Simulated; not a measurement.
# F12K2Lu2, r2SCAN: a self-consistent calculation at fixed positions

Program: an electronic-structure code (development build), plane waves with its own PAW datasets. The cell is a known structure type with other elements put in, at an estimated volume. It was generated, and needn't be a real material.

## Input

Lengths are in Å, energies in eV and positions fractional. Keys for the starting density, mixing and convergence are left out.

```yaml
crystal:
  lattice:
    - [5.269417, 0.0, 0.0]
    - [0.0, 5.269417, 0.0]
    - [0.0, 0.0, 10.223484]
  atoms:
    - { symbol: F, position: [0.28, 0.13, 0.11] }
    - { symbol: F, position: [0.13, 0.72, 0.89] }
    - { symbol: F, position: [0.72, 0.87, 0.11] }
    - { symbol: F, position: [0.87, 0.28, 0.89] }
    - { symbol: F, position: [0.72, 0.13, 0.61] }
    - { symbol: F, position: [0.87, 0.72, 0.39] }
    - { symbol: F, position: [0.28, 0.87, 0.61] }
    - { symbol: F, position: [0.13, 0.28, 0.39] }
    - { symbol: F, position: [0.29, 0.71, 0.25] }
    - { symbol: F, position: [0.71, 0.71, 0.75] }
    - { symbol: F, position: [0.71, 0.29, 0.25] }
    - { symbol: F, position: [0.29, 0.29, 0.75] }
    - { symbol: K, position: [0.5, 0.5, 0.0] }
    - { symbol: K, position: [0.5, 0.5, 0.5] }
    - { symbol: Lu, position: [0.0, 0.0, 0.25] }
    - { symbol: Lu, position: [0.0, 0.0, 0.75] }
kpoints:
  mp_grid: { grid: [4, 4, 2], shift: [0.5, 0.5, 0.5] }
magnetization:
  spin_polarized: false
scf:
  occupations: { method: fermi_dirac }
  lower_state_search: "off"
hamiltonian:
  pseudopotentials: { kind: paw }
  xc: r2scan
basis:
  ecutwfc: 500
```

## Result

- Free energy: -42296.6506 eV per cell, -2643.5407 eV per atom (its zero depends on the PAW datasets)
- Energy extrapolated to zero smearing: -42296.1887 eV per cell
- Valence electrons: 152
- k-points at the start of the run: 3
- Spin: not polarised

Electrons near each atom are the smooth valence density's integral over a sphere (radii in Å: F 0.96, K 1.40, Lu 1.40). The spheres may overlap, only waves up to 11 Å⁻¹ are summed, and the values aren't ionic charges.

| Atom | Electrons |
|---|---|
| F 1 | 6.61 |
| F 2 | 6.61 |
| F 3 | 6.61 |
| F 4 | 6.61 |
| F 5 | 6.61 |
| F 6 | 6.61 |
| F 7 | 6.61 |
| F 8 | 6.61 |
| F 9 | 6.59 |
| F 10 | 6.59 |
| F 11 | 6.59 |
| F 12 | 6.59 |
| K 13 | 7.84 |
| K 14 | 7.84 |
| Lu 15 | 22.93 |
| Lu 16 | 22.93 |

Long-wave Fourier components of the smooth valence density, as its integral over the cell times exp(-iG·r), in electrons:

| h k l | d, Å | Re | Im |
|---|---|---|---|
| 0 1 0 | 5.269 | 34.8 | 0.00 |
| 1 0 0 | 5.269 | 34.8 | 0.00 |
| 0 0 2 | 5.112 | -44.4 | 0.00 |
| 1 1 0 | 3.726 | 45.3 | 0.00 |
| 1 -1 0 | 3.726 | 45.3 | 0.00 |
| 0 1 2 | 3.669 | -41.4 | -20.6 |
| 0 1 -2 | 3.669 | -41.4 | 20.6 |
| 1 0 2 | 3.669 | -41.4 | 20.6 |
| 1 0 -2 | 3.669 | -41.4 | -20.6 |
| 1 1 1 | 3.501 | 0.00 | -0.52 |
| 1 1 -1 | 3.501 | 0.00 | 0.52 |
| 1 -1 1 | 3.501 | 0.00 | 0.52 |
| 1 -1 -1 | 3.501 | 0.00 | -0.52 |
| 1 1 2 | 3.011 | -26.6 | 0.00 |

This state isn't known to be the ground state.
